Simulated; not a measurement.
# GaIn2As2, PBE: a self-consistent calculation at fixed positions

Program: an electronic-structure code (development build), plane waves with its own PAW datasets. The cell is a known structure type with other elements put in, at an estimated volume. It was generated, and needn't be a real material.

## Input

Lengths are in Å, energies in eV and positions fractional. Keys for the starting density, mixing and convergence are left out.

```yaml
crystal:
  lattice:
    - [2.024074, 3.5058, 0.0]
    - [-2.024074, 3.5058, 0.0]
    - [0.0, -2.3372, 8.455326]
  atoms:
    - { symbol: Ga, position: [0.5, 0.5, 0.5] }
    - { symbol: In, position: [0.70939, 0.70939, 0.12817] }
    - { symbol: In, position: [0.29061, 0.29061, 0.87183] }
    - { symbol: As, position: [0.09377, 0.09377, 0.28131] }
    - { symbol: As, position: [0.90623, 0.90623, 0.71869] }
kpoints:
  mp_grid: { grid: [5, 5, 2], shift: [0.5, 0.5, 0.5] }
magnetization:
  spin_polarized: false
scf:
  occupations: { method: fermi_dirac }
  lower_state_search: "off"
hamiltonian:
  pseudopotentials: { kind: paw }
  xc: pbe
basis:
  ecutwfc: 420
```

## Result

- Free energy: -24690.8578 eV per cell, -4938.1716 eV per atom (its zero depends on the PAW datasets)
- Energy extrapolated to zero smearing: -24690.8258 eV per cell
- Valence electrons: 69
- k-points at the start of the run: 15
- Spin: not polarised

Electrons near each atom are the smooth valence density's integral over a sphere (radii in Å: Ga 1.40, In 1.40, As 1.40). The spheres may overlap, only waves up to 11 Å⁻¹ are summed, and the values aren't ionic charges.

| Atom | Electrons |
|---|---|
| Ga 1 | 11.58 |
| In 2 | 11.48 |
| In 3 | 11.48 |
| As 4 | 14.01 |
| As 5 | 14.01 |

Long-wave Fourier components of the smooth valence density, as its integral over the cell times exp(-iG·r), in electrons:

| h k l | d, Å | Re | Im |
|---|---|---|---|
| 0 0 1 | 8.455 | -1.22 | 0.00 |
| 0 0 2 | 4.228 | -12.5 | 0.00 |
| 0 1 0 | 3.473 | 4.30 | 0.00 |
| 1 0 0 | 3.473 | 4.30 | 0.00 |
| 1 1 -1 | 3.473 | 4.32 | 0.00 |
| 0 1 -1 | 3.379 | 3.41 | 0.00 |
| 1 0 -1 | 3.379 | 3.41 | 0.00 |
| 1 1 0 | 3.379 | 3.40 | 0.00 |
| 0 1 1 | 3.068 | 2.72 | 0.00 |
| 1 0 1 | 3.068 | 2.72 | 0.00 |
| 1 1 -2 | 3.068 | 2.74 | 0.00 |
| 0 1 -2 | 2.884 | -41.9 | 0.00 |
| 1 0 -2 | 2.884 | -41.9 | 0.00 |
| 1 1 1 | 2.884 | -41.9 | 0.00 |

This state isn't known to be the ground state.
